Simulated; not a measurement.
# Zn2Si2Eu2, PBE: a self-consistent calculation at fixed positions

Program: an electronic-structure code (development build), plane waves with its own PAW datasets. The cell matches entry 1527808 of the Crystallography Open Database, at 1.020 times its volume per atom.

## Input

Lengths are in Å, energies in eV and positions fractional. Keys for the starting density, mixing and convergence are left out.

```yaml
crystal:
  lattice:
    - [2.165537, 3.750819, 0.0]
    - [-2.165537, 3.750819, 0.0]
    - [0.0, 0.0, 8.674229]
  atoms:
    - { symbol: Zn, position: [0.3333, 0.3334, 0.25] }
    - { symbol: Zn, position: [0.6666, 0.6667, 0.75] }
    - { symbol: Si, position: [0.3333, 0.3334, 0.75] }
    - { symbol: Si, position: [0.6666, 0.6667, 0.25] }
    - { symbol: Eu, position: [0.0, 0.0, 0.0] }
    - { symbol: Eu, position: [0.0, 0.0, 0.5] }
kpoints:
  mp_grid: { grid: [5, 5, 2], shift: [0.0, 0.0, 0.5] }
magnetization:
  spin_polarized: false
scf:
  occupations: { method: fermi_dirac }
  lower_state_search: "off"
hamiltonian:
  pseudopotentials: { kind: paw }
  xc: pbe
basis:
  ecutwfc: 420
```

## Result

- Free energy: -25432.3967 eV per cell, -4238.7328 eV per atom (its zero depends on the PAW datasets)
- Energy extrapolated to zero smearing: -25431.4767 eV per cell
- Valence electrons: 66
- k-points at the start of the run: 9
- Spin: not polarised

Electrons near each atom are the smooth valence density's integral over a sphere (radii in Å: Zn 1.40, Si 1.40, Eu 1.40). The spheres may overlap, only waves up to 11 Å⁻¹ are summed, and the values aren't ionic charges.

| Atom | Electrons |
|---|---|
| Zn 1 | 11.36 |
| Zn 2 | 11.36 |
| Si 3 | 3.27 |
| Si 4 | 3.27 |
| Eu 5 | 14.64 |
| Eu 6 | 14.64 |

Long-wave Fourier components of the smooth valence density, as its integral over the cell times exp(-iG·r), in electrons:

| h k l | d, Å | Re | Im |
|---|---|---|---|
| 0 0 2 | 4.337 | 0.59 | 0.00 |
| 0 1 0 | 3.751 | 11.5 | 0.00 |
| 1 0 0 | 3.751 | 11.5 | 0.00 |
| 1 1 0 | 3.751 | 11.5 | 0.00 |
| 0 1 1 | 3.443 | -13.0 | 0.00 |
| 0 1 -1 | 3.443 | 13.0 | 0.00 |
| 1 0 1 | 3.443 | -13.0 | 0.00 |
| 1 0 -1 | 3.443 | 13.0 | 0.00 |
| 1 1 1 | 3.443 | 13.0 | 0.00 |
| 1 1 -1 | 3.443 | -13.0 | 0.00 |
| 0 1 2 | 2.837 | 27.3 | 0.00 |
| 0 1 -2 | 2.837 | 27.3 | 0.00 |
| 1 0 2 | 2.837 | 27.3 | 0.00 |
| 1 0 -2 | 2.837 | 27.3 | 0.00 |

This state isn't known to be the ground state.
